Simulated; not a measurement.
# Rh4Mn12N4, PBE: a self-consistent calculation at fixed positions

Program: an electronic-structure code (development build), plane waves with its own PAW datasets. The cell is strained, with displaced atoms. It was generated, and needn't be a real material.

## Input

Lengths are in Å, energies in eV and positions fractional. Keys for the starting density, mixing and convergence are left out.

```yaml
crystal:
  lattice:
    - [8.102733, 3.974647, -0.172588]
    - [-0.036153, 8.0216, 0.053865]
    - [-0.09976, 0.026932, 4.058921]
  atoms:
    - { symbol: Rh, position: [0.991569, 0.001747, 0.990084], spin: 1.0 }
    - { symbol: Rh, position: [0.017498, 0.486484, 0.989733], spin: 1.0 }
    - { symbol: Rh, position: [0.508437, 0.241526, 0.050241], spin: 1.0 }
    - { symbol: Rh, position: [0.483663, 0.757446, 0.969934], spin: 1.0 }
    - { symbol: Mn, position: [0.013508, 0.246268, 0.489611], spin: 4.5 }
    - { symbol: Mn, position: [0.013194, 0.744267, 0.492194], spin: 4.5 }
    - { symbol: Mn, position: [0.497163, 0.003898, 0.487246], spin: 4.5 }
    - { symbol: Mn, position: [0.491486, 0.519372, 0.474807], spin: 4.5 }
    - { symbol: Mn, position: [0.258794, 0.360796, 0.508752], spin: 4.5 }
    - { symbol: Mn, position: [0.261137, 0.86937, 0.494413], spin: 4.5 }
    - { symbol: Mn, position: [0.749609, 0.1252, 0.486848], spin: 4.5 }
    - { symbol: Mn, position: [0.730676, 0.63142, 0.493701], spin: 4.5 }
    - { symbol: Mn, position: [0.238391, 0.147794, 0.019536], spin: 4.5 }
    - { symbol: Mn, position: [0.235073, 0.646064, 0.015648], spin: 4.5 }
    - { symbol: Mn, position: [0.730973, 0.392643, 0.960163], spin: 4.5 }
    - { symbol: Mn, position: [0.741352, 0.874736, 0.982875], spin: 4.5 }
    - { symbol: "N", position: [0.248389, 0.124354, 0.500404] }
    - { symbol: "N", position: [0.239271, 0.614929, 0.513414] }
    - { symbol: "N", position: [0.758493, 0.375138, 0.527476] }
    - { symbol: "N", position: [0.753254, 0.855266, 0.490832] }
kpoints:
  mp_grid: { grid: [3, 3, 5], shift: [0.0, 0.0, 0.0] }
magnetization:
  spin_polarized: true
scf:
  occupations: { method: fermi_dirac, width: 0.0672 }
hamiltonian:
  pseudopotentials: { kind: paw }
  xc: pbe
basis:
  ecutwfc: 420
```

## Result

- Free energy: -73936.4071 eV per cell, -3696.8204 eV per atom (its zero depends on the PAW datasets)
- Energy extrapolated to zero smearing: -73936.3143 eV per cell
- Valence electrons: 268
- k-points at the start of the run: 23
- Spin: collinear

Electrons near each atom are the smooth valence density's integral over a sphere (radii in Å: Rh 1.40, Mn 1.40, N 1.02). The spheres may overlap, only waves up to 11 Å⁻¹ are summed, and the values aren't ionic charges. The spin moments are the program's own, from other spheres that don't overlap.

| Atom | Electrons | Spin moment, μB |
|---|---|---|
| Rh 1 | 16.09 | 0.15 |
| Rh 2 | 16.13 | 0.18 |
| Rh 3 | 16.16 | -0.25 |
| Rh 4 | 16.20 | -0.23 |
| Mn 5 | 14.64 | 2.66 |
| Mn 6 | 14.73 | 2.54 |
| Mn 7 | 14.57 | -2.78 |
| Mn 8 | 14.46 | -2.99 |
| Mn 9 | 14.77 | 2.74 |
| Mn 10 | 14.57 | 2.90 |
| Mn 11 | 14.43 | -3.03 |
| Mn 12 | 14.80 | -2.73 |
| Mn 13 | 14.66 | -2.81 |
| Mn 14 | 14.58 | -2.92 |
| Mn 15 | 14.76 | 2.61 |
| Mn 16 | 14.49 | 2.96 |
| N 17 | 5.12 | 0.01 |
| N 18 | 5.08 | 0.01 |
| N 19 | 5.06 | 0.00 |
| N 20 | 5.00 | 0.01 |

Long-wave Fourier components of the smooth valence density, as its integral over the cell times exp(-iG·r), in electrons:

| h k l | d, Å | Re | Im |
|---|---|---|---|
| 1 0 0 | 8.113 | -2.98 | -5.14 |
| 0 1 0 | 7.215 | 0.71 | 0.99 |
| 1 1 0 | 7.166 | -0.89 | -1.52 |
| 1 -1 0 | 4.502 | -0.05 | 4.53 |
| 2 1 0 | 4.467 | -0.86 | 6.68 |
| 2 0 0 | 4.057 | -11.4 | -10.7 |
| 0 0 1 | 4.055 | -12.8 | -3.00 |
| 1 2 0 | 4.010 | -10.8 | 10.9 |
| 1 0 -1 | 3.700 | 7.86 | -2.83 |
| 0 2 0 | 3.607 | -8.37 | -2.71 |
| 0 1 1 | 3.587 | -4.34 | -3.54 |
| 2 2 0 | 3.583 | 1.40 | -0.40 |
| 1 0 1 | 3.558 | -1.90 | 5.16 |
| 1 1 -1 | 3.544 | -5.86 | 2.25 |

This state isn't known to be the ground state.
